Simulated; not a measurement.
# CeCrV3, PBE: a self-consistent calculation at fixed positions

Program: an electronic-structure code (development build), plane waves with its own PAW datasets. The cell is a known structure type with other elements put in, at an estimated volume. It was generated, and needn't be a real material.

## Input

Lengths are in Å, energies in eV and positions fractional. Keys for the starting density, mixing and convergence are left out.

```yaml
crystal:
  lattice:
    - [0.0, 4.03331357, 0.0]
    - [4.03331357, 0.0, 0.0]
    - [2.01665679, 2.01665679, -4.95404543]
  atoms:
    - { symbol: Ce, position: [0.1365, 0.1365, 0.727] }
    - { symbol: Cr, position: [0.5221, 0.5221, 0.9558] }
    - { symbol: V, position: [0.8858, 0.3858, 0.2284] }
    - { symbol: V, position: [0.3858, 0.8858, 0.2284] }
    - { symbol: V, position: [0.7504, 0.7504, 0.4992] }
kpoints:
  mp_grid: { grid: [5, 5, 4], shift: [0.5, 0.5, 0.5] }
magnetization:
  spin_polarized: false
scf:
  occupations: { method: fermi_dirac, width: 0.0317 }
hamiltonian:
  pseudopotentials: { kind: paw }
  xc: pbe
basis:
  ecutwfc: 420
```

## Result

- Free energy: -18688.2367 eV per cell, -3737.6473 eV per atom (its zero depends on the PAW datasets)
- Energy extrapolated to zero smearing: -18688.2262 eV per cell
- Valence electrons: 65
- k-points at the start of the run: 30
- Spin: not polarised

Electrons near each atom are the smooth valence density's integral over a sphere (radii in Å: Ce 1.40, Cr 1.40, V 1.40). The spheres may overlap, only waves up to 11 Å⁻¹ are summed, and the values aren't ionic charges.

| Atom | Electrons |
|---|---|
| Ce 1 | 9.49 |
| Cr 2 | 13.91 |
| V 3 | 12.54 |
| V 4 | 12.54 |
| V 5 | 12.78 |

Long-wave Fourier components of the smooth valence density, as its integral over the cell times exp(-iG·r), in electrons:

| h k l | d, Å | Re | Im |
|---|---|---|---|
| 0 0 1 | 4.954 | 2.35 | -10.2 |
| 0 1 1 | 3.736 | -6.46 | -6.36 |
| 1 0 1 | 3.736 | -6.46 | -6.36 |
| 0 1 0 | 3.736 | -6.46 | 6.36 |
| 1 0 0 | 3.736 | -6.46 | 6.36 |
| 1 1 1 | 2.852 | 5.22 | 0.00 |
| 1 -1 0 | 2.852 | 5.22 | 0.00 |
| 0 1 2 | 2.555 | -10.5 | 5.77 |
| 1 0 2 | 2.555 | -10.5 | 5.77 |
| 0 1 -1 | 2.555 | -10.5 | -5.77 |
| 1 0 -1 | 2.555 | -10.5 | -5.77 |
| 0 0 2 | 2.477 | -2.47 | -0.29 |
| 1 1 2 | 2.472 | -1.67 | 19.2 |
| 1 1 0 | 2.472 | -1.67 | -19.2 |

This state isn't known to be the ground state.
